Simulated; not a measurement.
# Ti2S2Mn2O2, r2SCAN: a self-consistent calculation at fixed positions

Program: an electronic-structure code (development build), plane waves with its own PAW datasets. The cell is a known structure type with other elements put in, at an estimated volume. It was generated, and needn't be a real material.

## Input

Lengths are in Å, energies in eV and positions fractional. Keys for the starting density, mixing and convergence are left out.

```yaml
crystal:
  lattice:
    - [3.94799357, 0.0, 0.0]
    - [0.0, 3.94799357, 0.0]
    - [0.0, 0.0, 8.93021842]
  atoms:
    - { symbol: Ti, position: [0.75, 0.25, 0.5] }
    - { symbol: Ti, position: [0.25, 0.75, 0.5] }
    - { symbol: S, position: [0.25, 0.25, 0.3442] }
    - { symbol: S, position: [0.75, 0.75, 0.6558] }
    - { symbol: Mn, position: [0.25, 0.75, 0.0] }
    - { symbol: Mn, position: [0.75, 0.25, 0.0] }
    - { symbol: O, position: [0.25, 0.25, 0.9256] }
    - { symbol: O, position: [0.75, 0.75, 0.0744] }
kpoints:
  mp_grid: { grid: [5, 5, 2], shift: [0.0, 0.0, 0.5] }
magnetization:
  spin_polarized: false
scf:
  occupations: { method: fermi_dirac, width: 0.0746 }
  lower_state_search: "off"
hamiltonian:
  pseudopotentials: { kind: paw }
  xc: r2scan
basis:
  ecutwfc: 500
```

## Result

- Free energy: -15764.6409 eV per cell, -1970.5801 eV per atom (its zero depends on the PAW datasets)
- Energy extrapolated to zero smearing: -15764.5075 eV per cell
- Valence electrons: 78
- k-points at the start of the run: 6
- Spin: not polarised

Electrons near each atom are the smooth valence density's integral over a sphere (radii in Å: Ti 1.40, S 1.32, Mn 1.40, O 0.95). The spheres may overlap, only waves up to 11 Å⁻¹ are summed, and the values aren't ionic charges.

| Atom | Electrons |
|---|---|
| Ti 1 | 11.15 |
| Ti 2 | 11.15 |
| S 3 | 5.51 |
| S 4 | 5.51 |
| Mn 5 | 14.40 |
| Mn 6 | 14.40 |
| O 7 | 5.61 |
| O 8 | 5.61 |

Long-wave Fourier components of the smooth valence density, as its integral over the cell times exp(-iG·r), in electrons:

| h k l | d, Å | Re | Im |
|---|---|---|---|
| 0 0 1 | 8.930 | 10.4 | 0.00 |
| 0 0 2 | 4.465 | 46.4 | 0.00 |
| 0 1 1 | 3.611 | -1.13 | 0.00 |
| 0 1 -1 | 3.611 | 1.13 | 0.00 |
| 1 0 1 | 3.611 | -1.13 | 0.00 |
| 1 0 -1 | 3.611 | 1.13 | 0.00 |
| 0 0 3 | 2.977 | 12.2 | 0.00 |
| 0 1 2 | 2.958 | 12.0 | 0.00 |
| 0 1 -2 | 2.958 | -12.0 | 0.00 |
| 1 0 2 | 2.958 | 12.0 | 0.00 |
| 1 0 -2 | 2.958 | -12.0 | 0.00 |
| 1 1 0 | 2.792 | 20.4 | 0.00 |
| 1 -1 0 | 2.792 | -20.4 | 0.00 |
| 1 1 1 | 2.664 | 1.24 | 0.00 |

This state isn't known to be the ground state.
